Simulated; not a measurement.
# N4Be4Ca2, r2SCAN: a self-consistent calculation at fixed positions

Program: an electronic-structure code (development build), plane waves with its own PAW datasets. The cell is a known structure type with other elements put in, at an estimated volume, with no exact symmetry. It was generated, and needn't be a real material.

## Input

Lengths are in Å, energies in eV and positions fractional. Keys for the starting density, mixing and convergence are left out.

```yaml
crystal:
  lattice:
    - [-2.81834111, 2.74614451, 3.39257005]
    - [2.79698074, -2.74669787, 3.37575013]
    - [2.82488845, 2.7532452, -3.39301767]
  atoms:
    - { symbol: "N", position: [0.32336, 0.851486, 0.170474] }
    - { symbol: "N", position: [0.836624, 0.68458, 0.49569] }
    - { symbol: "N", position: [0.624303, 0.130205, 0.798423] }
    - { symbol: "N", position: [0.163443, 0.328053, 0.499281] }
    - { symbol: Be, position: [0.923661, 0.393038, 0.286577] }
    - { symbol: Be, position: [0.387932, 0.152126, 0.512722] }
    - { symbol: Be, position: [0.148191, 0.630366, 0.73912] }
    - { symbol: Be, position: [0.615049, 0.885913, 0.516839] }
    - { symbol: Ca, position: [0.274557, 0.221242, 0.003921] }
    - { symbol: Ca, position: [0.752529, 0.723379, 0.997847] }
kpoints:
  mp_grid: { grid: [4, 4, 5], shift: [0.5, 0.0, 0.5] }
magnetization:
  spin_polarized: false
scf:
  occupations: { method: gaussian, width: 0.1586 }
  lower_state_search: "off"
hamiltonian:
  pseudopotentials: { kind: paw }
  xc: r2scan
basis:
  ecutwfc: 500
```

## Result

- Free energy: -5566.6601 eV per cell, -556.6660 eV per atom (its zero depends on the PAW datasets)
- Energy extrapolated to zero smearing: -5566.6601 eV per cell
- Valence electrons: 48
- k-points at the start of the run: 40
- Spin: not polarised

Electrons near each atom are the smooth valence density's integral over a sphere (radii in Å: N 1.02, Be 1.31, Ca 1.40). The spheres may overlap, only waves up to 11 Å⁻¹ are summed, and the values aren't ionic charges.

| Atom | Electrons |
|---|---|
| N 1 | 5.07 |
| N 2 | 5.05 |
| N 3 | 5.18 |
| N 4 | 5.26 |
| Be 5 | 3.87 |
| Be 6 | 4.49 |
| Be 7 | 3.78 |
| Be 8 | 4.30 |
| Ca 9 | 8.59 |
| Ca 10 | 8.54 |

Long-wave Fourier components of the smooth valence density, as the integral over the cell of the density times exp(-iG·r), in electrons:

| h k l | d, Å | Re | Im |
|---|---|---|---|
| 1 0 -1 | 4.338 | -0.80 | 0.77 |
| 0 1 0 | 4.311 | 1.82 | 0.45 |
| 0 1 -1 | 4.268 | 0.32 | 0.06 |
| 1 0 0 | 4.268 | -1.56 | -1.11 |
| 0 0 1 | 3.936 | 6.40 | 0.32 |
| 1 -1 0 | 3.927 | 7.50 | -3.97 |
| 1 1 -1 | 3.384 | 6.16 | -1.00 |
| 1 -1 -1 | 2.811 | 4.63 | -2.79 |
| 1 -1 1 | 2.750 | 3.63 | -3.69 |
| 1 1 -2 | 2.572 | -13.5 | -0.51 |
| 2 0 -1 | 2.569 | -13.6 | 0.39 |
| 1 1 0 | 2.560 | -15.2 | -0.11 |
| 0 2 -1 | 2.558 | -12.0 | -3.86 |
| 1 0 -2 | 2.354 | 7.60 | -0.46 |

This state isn't known to be the ground state.
